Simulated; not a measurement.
# Tm2Cs2Se6Zn, a composed functional: a self-consistent calculation at fixed positions

Program: an electronic-structure code (development build), plane waves with its own PAW datasets. The cell is a crystal's, with a point defect. It was generated, and needn't be a real material.

## Input

Lengths are in Å, energies in eV and positions fractional. Keys for the starting density, mixing and convergence are left out.

```yaml
crystal:
  lattice:
    - [3.973007, 0.155873, -0.08064]
    - [1.68598, -7.543419, 0.107124]
    - [0.212563, 0.201585, -11.127608]
  atoms:
    - { symbol: Tm, position: [0.030262, 0.97913, 0.003191] }
    - { symbol: Tm, position: [0.000712, 0.002595, 0.512636] }
    - { symbol: Cs, position: [0.753604, 0.486893, 0.752349] }
    - { symbol: Cs, position: [0.257593, 0.475936, 0.249841] }
    - { symbol: Se, position: [0.478773, 0.210425, 0.95208] }
    - { symbol: Se, position: [0.648112, 0.758657, 0.458407] }
    - { symbol: Se, position: [0.592989, 0.780393, 0.059244] }
    - { symbol: Se, position: [0.395496, 0.236013, 0.538891] }
    - { symbol: Se, position: [0.053183, 0.913852, 0.733074] }
    - { symbol: Se, position: [0.922391, 0.112998, 0.239486] }
    - { symbol: Zn, position: [0.466772, 0.101564, 0.746558] }
kpoints:
  mp_grid: { grid: [5, 3, 2], shift: [0.0, 0.0, 0.0] }
magnetization:
  spin_polarized: false
scf:
  occupations: { method: fermi_dirac, width: 0.0948 }
  lower_state_search: "off"
hamiltonian:
  pseudopotentials: { kind: paw }
  xc:
    exchange: { pbe: { weight: 1.0, kappa: 1.047, mu: 0.2321 } }
    correlation: pbe
basis:
  ecutwfc: 420
```

## Result

- Free energy: -73452.1887 eV per cell, -6677.4717 eV per atom (its zero depends on the PAW datasets)
- Energy extrapolated to zero smearing: -73451.8044 eV per cell
- Valence electrons: 172
- k-points at the start of the run: 16
- Spin: not polarised

Electrons near each atom are the smooth valence density's integral over a sphere (radii in Å: Tm 1.40, Cs 1.40, Se 1.40, Zn 1.40). The spheres may overlap, only waves up to 11 Å⁻¹ are summed, and the values aren't ionic charges.

| Atom | Electrons |
|---|---|
| Tm 1 | 21.03 |
| Tm 2 | 21.03 |
| Cs 3 | 6.70 |
| Cs 4 | 6.71 |
| Se 5 | 15.11 |
| Se 6 | 14.96 |
| Se 7 | 15.09 |
| Se 8 | 15.12 |
| Se 9 | 15.22 |
| Se 10 | 14.84 |
| Zn 11 | 11.41 |

Long-wave Fourier components of the smooth valence density, as its integral over the cell times exp(-iG·r), in electrons:

| h k l | d, Å | Re | Im |
|---|---|---|---|
| 0 0 1 | 11.116 | -1.47 | 11.5 |
| 0 1 0 | 7.600 | 69.7 | -7.69 |
| 0 1 -1 | 6.379 | -2.84 | -9.84 |
| 0 1 1 | 6.174 | 8.82 | 12.9 |
| 0 0 2 | 5.558 | 35.9 | -10.3 |
| 0 1 -2 | 4.563 | 21.5 | 18.2 |
| 0 1 2 | 4.413 | 27.9 | 1.99 |
| 1 0 0 | 3.908 | 8.47 | 4.09 |
| 0 2 0 | 3.800 | 6.43 | -6.34 |
| 1 1 0 | 3.763 | 18.6 | 7.20 |
| 1 0 1 | 3.741 | 5.11 | -7.15 |
| 0 0 3 | 3.705 | -2.52 | -7.46 |
| 1 0 -1 | 3.635 | -15.7 | 7.49 |
| 0 2 -1 | 3.635 | 10.5 | -6.05 |

This state isn't known to be the ground state.
